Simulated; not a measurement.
# ErIr, PBE: a self-consistent calculation at fixed positions

Program: an electronic-structure code (development build), plane waves with its own PAW datasets. The cell is a known structure type with other elements put in, at an estimated volume. It was generated, and needn't be a real material.

## Input

Lengths are in Å, energies in eV and positions fractional. Keys for the starting density, mixing and convergence are left out.

```yaml
crystal:
  lattice:
    - [0.0, 2.701456, 2.701456]
    - [2.701456, 0.0, 2.701456]
    - [2.701456, 2.701456, 0.0]
  atoms:
    - { symbol: Er, position: [0.0, 0.0, 0.0] }
    - { symbol: Ir, position: [0.5, 0.5, 0.5] }
kpoints:
  mp_grid: { grid: [6, 6, 6], shift: [0.0, 0.0, 0.0] }
magnetization:
  spin_polarized: false
scf:
  occupations: { method: fermi_dirac, width: 0.0879 }
  lower_state_search: "off"
hamiltonian:
  pseudopotentials: { kind: paw }
  xc: pbe
basis:
  ecutwfc: 420
```

## Result

- Free energy: -24021.3724 eV per cell, -12010.6862 eV per atom (its zero depends on the PAW datasets)
- Energy extrapolated to zero smearing: -24021.1734 eV per cell
- Valence electrons: 39
- k-points at the start of the run: 16
- Spin: not polarised

Electrons near each atom are the smooth valence density's integral over a sphere (radii in Å: Er 1.40, Ir 1.40). The spheres may overlap, only waves up to 11 Å⁻¹ are summed, and the values aren't ionic charges.

| Atom | Electrons |
|---|---|
| Er 1 | 20.39 |
| Ir 2 | 16.15 |

Long-wave Fourier components of the smooth valence density, as the integral over the cell of the density times exp(-iG·r), in electrons:

| h k l | d, Å | Re | Im |
|---|---|---|---|
| 0 0 1 | 3.119 | 4.51 | 0.00 |
| 0 1 0 | 3.119 | 4.51 | 0.00 |
| 1 0 0 | 3.119 | 4.51 | 0.00 |
| 1 1 1 | 3.119 | 4.51 | 0.00 |
| 0 1 1 | 2.701 | 22.4 | 0.00 |
| 1 0 1 | 2.701 | 22.4 | 0.00 |
| 1 1 0 | 2.701 | 22.4 | 0.00 |
| 1 2 1 | 1.910 | 14.8 | 0.00 |
| 2 1 1 | 1.910 | 14.8 | 0.00 |
| 0 1 -1 | 1.910 | 14.8 | 0.00 |
| 1 0 -1 | 1.910 | 14.8 | 0.00 |
| 1 1 2 | 1.910 | 14.8 | 0.00 |
| 1 -1 0 | 1.910 | 14.8 | 0.00 |
| 0 1 2 | 1.629 | 4.04 | 0.00 |

This state isn't known to be the ground state. Spin polarisation was switched off, and a magnetic state may lie much lower.
